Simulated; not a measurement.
# Fe4P2, PBE: a self-consistent calculation at fixed positions

Program: an electronic-structure code (development build), plane waves with its own PAW datasets. The cell is a known structure type with other elements put in, at an estimated volume. It was generated, and needn't be a real material.

## Input

Lengths are in Å, energies in eV and positions fractional. Keys for the starting density, mixing and convergence are left out.

```yaml
crystal:
  lattice:
    - [3.551281, 0.0, 0.0]
    - [0.0, 3.551281, 0.0]
    - [0.0, 0.0, 5.848305]
  atoms:
    - { symbol: Fe, position: [0.0, 0.0, 0.0] }
    - { symbol: Fe, position: [0.5, 0.5, 0.0] }
    - { symbol: Fe, position: [0.0, 0.5, 0.33] }
    - { symbol: Fe, position: [0.5, 0.0, 0.67] }
    - { symbol: P, position: [0.0, 0.5, 0.735] }
    - { symbol: P, position: [0.5, 0.0, 0.265] }
kpoints:
  mp_grid: { grid: [5, 5, 3], shift: [0.5, 0.5, 0.0] }
magnetization:
  spin_polarized: false
scf:
  occupations: { method: fermi_dirac }
  lower_state_search: "off"
hamiltonian:
  pseudopotentials: { kind: paw }
  xc: pbe
basis:
  ecutwfc: 420
```

## Result

- Free energy: -19434.6848 eV per cell, -3239.1141 eV per atom (its zero depends on the PAW datasets)
- Energy extrapolated to zero smearing: -19434.4904 eV per cell
- Valence electrons: 74
- k-points at the start of the run: 12
- Spin: not polarised

Electrons near each atom are the smooth valence density's integral over a sphere (radii in Å: Fe 1.40, P 1.39). The spheres may overlap, only waves up to 11 Å⁻¹ are summed, and the values aren't ionic charges.

| Atom | Electrons |
|---|---|
| Fe 1 | 16.33 |
| Fe 2 | 16.33 |
| Fe 3 | 15.76 |
| Fe 4 | 15.76 |
| P 5 | 5.00 |
| P 6 | 5.00 |

Long-wave Fourier components of the smooth valence density, as the integral over the cell of the density times exp(-iG·r), in electrons:

| h k l | d, Å | Re | Im |
|---|---|---|---|
| 0 0 1 | 5.848 | 14.4 | 0.00 |
| 0 1 1 | 3.035 | 0.00 | 16.6 |
| 0 1 -1 | 3.035 | 0.00 | -16.6 |
| 1 0 1 | 3.035 | 0.00 | -16.6 |
| 1 0 -1 | 3.035 | 0.00 | 16.6 |
| 0 0 2 | 2.924 | 7.29 | 0.00 |
| 1 1 0 | 2.511 | -2.14 | 0.00 |
| 1 -1 0 | 2.511 | -2.14 | 0.00 |
| 1 1 1 | 2.307 | 28.4 | 0.00 |
| 1 1 -1 | 2.307 | 28.4 | 0.00 |
| 1 -1 1 | 2.307 | 28.4 | 0.00 |
| 1 -1 -1 | 2.307 | 28.4 | 0.00 |
| 0 1 2 | 2.257 | 0.00 | -15.6 |
| 0 1 -2 | 2.257 | 0.00 | 15.6 |

This state isn't known to be the ground state. Spin polarisation was switched off, and a magnetic state may lie much lower.
